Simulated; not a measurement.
# ReRhO6Sr2, a composed functional: a self-consistent calculation at fixed positions

Program: an electronic-structure code (development build), plane waves with its own PAW datasets. The cell is a known structure type with other elements put in, at an estimated volume. It was generated, and needn't be a real material.

## Input

Lengths are in Å, energies in eV and positions fractional. Keys for the starting density, mixing and convergence are left out.

```yaml
crystal:
  lattice:
    - [0.0, 5.529662, 0.0]
    - [5.529662, 0.0, 0.0]
    - [2.764831, 2.764831, -3.947857]
  atoms:
    - { symbol: Re, position: [0.5, 0.5, 0.0] }
    - { symbol: Rh, position: [0.0, 0.0, 0.0] }
    - { symbol: O, position: [0.2277, 0.2861, 0.0] }
    - { symbol: O, position: [0.2861, 0.7723, 0.0] }
    - { symbol: O, position: [0.7723, 0.7139, 0.0] }
    - { symbol: O, position: [0.7139, 0.2277, 0.0] }
    - { symbol: O, position: [0.2571, 0.2571, 0.4858] }
    - { symbol: O, position: [0.7429, 0.7429, 0.5142] }
    - { symbol: Sr, position: [0.75, 0.25, 0.5] }
    - { symbol: Sr, position: [0.25, 0.75, 0.5] }
kpoints:
  mp_grid: { grid: [4, 4, 5], shift: [0.5, 0.5, 0.5] }
magnetization:
  spin_polarized: false
scf:
  occupations: { method: gaussian, width: 0.2913 }
  lower_state_search: "off"
hamiltonian:
  pseudopotentials: { kind: paw }
  xc: { exchange: { rpw86: 0.23, slater: 0.77 }, correlation: pbe }
basis:
  ecutwfc: 420
```

## Result

- Free energy: -27107.0700 eV per cell, -2710.7070 eV per atom (its zero depends on the PAW datasets)
- Energy extrapolated to zero smearing: -27106.9256 eV per cell
- Valence electrons: 88
- k-points at the start of the run: 40
- Spin: not polarised

Electrons near each atom are the smooth valence density's integral over a sphere (radii in Å: Re 1.40, Rh 1.40, O 0.95, Sr 1.40). The spheres may overlap, only waves up to 11 Å⁻¹ are summed, and the values aren't ionic charges.

| Atom | Electrons |
|---|---|
| Re 1 | 14.85 |
| Rh 2 | 16.78 |
| O 3 | 5.72 |
| O 4 | 5.72 |
| O 5 | 5.72 |
| O 6 | 5.72 |
| O 7 | 5.71 |
| O 8 | 5.71 |
| Sr 9 | 8.06 |
| Sr 10 | 8.06 |

Long-wave Fourier components of the smooth valence density, as its integral over the cell times exp(-iG·r), in electrons:

| h k l | d, Å | Re | Im |
|---|---|---|---|
| 0 1 0 | 4.529 | 1.11 | 0.00 |
| 1 0 0 | 4.529 | 1.11 | 0.00 |
| 0 1 1 | 4.529 | 1.11 | 0.00 |
| 1 0 1 | 4.529 | 1.11 | 0.00 |
| 0 0 1 | 3.948 | 20.9 | 0.00 |
| 1 1 1 | 3.910 | 20.1 | 0.00 |
| 1 -1 0 | 3.910 | 20.1 | 0.00 |
| 1 1 0 | 2.778 | 16.7 | 0.00 |
| 1 -1 1 | 2.778 | 16.7 | 0.00 |
| 1 -1 -1 | 2.778 | 16.7 | 0.00 |
| 1 1 2 | 2.778 | 16.7 | 0.00 |
| 0 2 1 | 2.765 | 18.3 | 0.00 |
| 2 0 1 | 2.765 | 18.3 | 0.00 |
| 0 1 -1 | 2.377 | 2.74 | 0.00 |

This state isn't known to be the ground state.
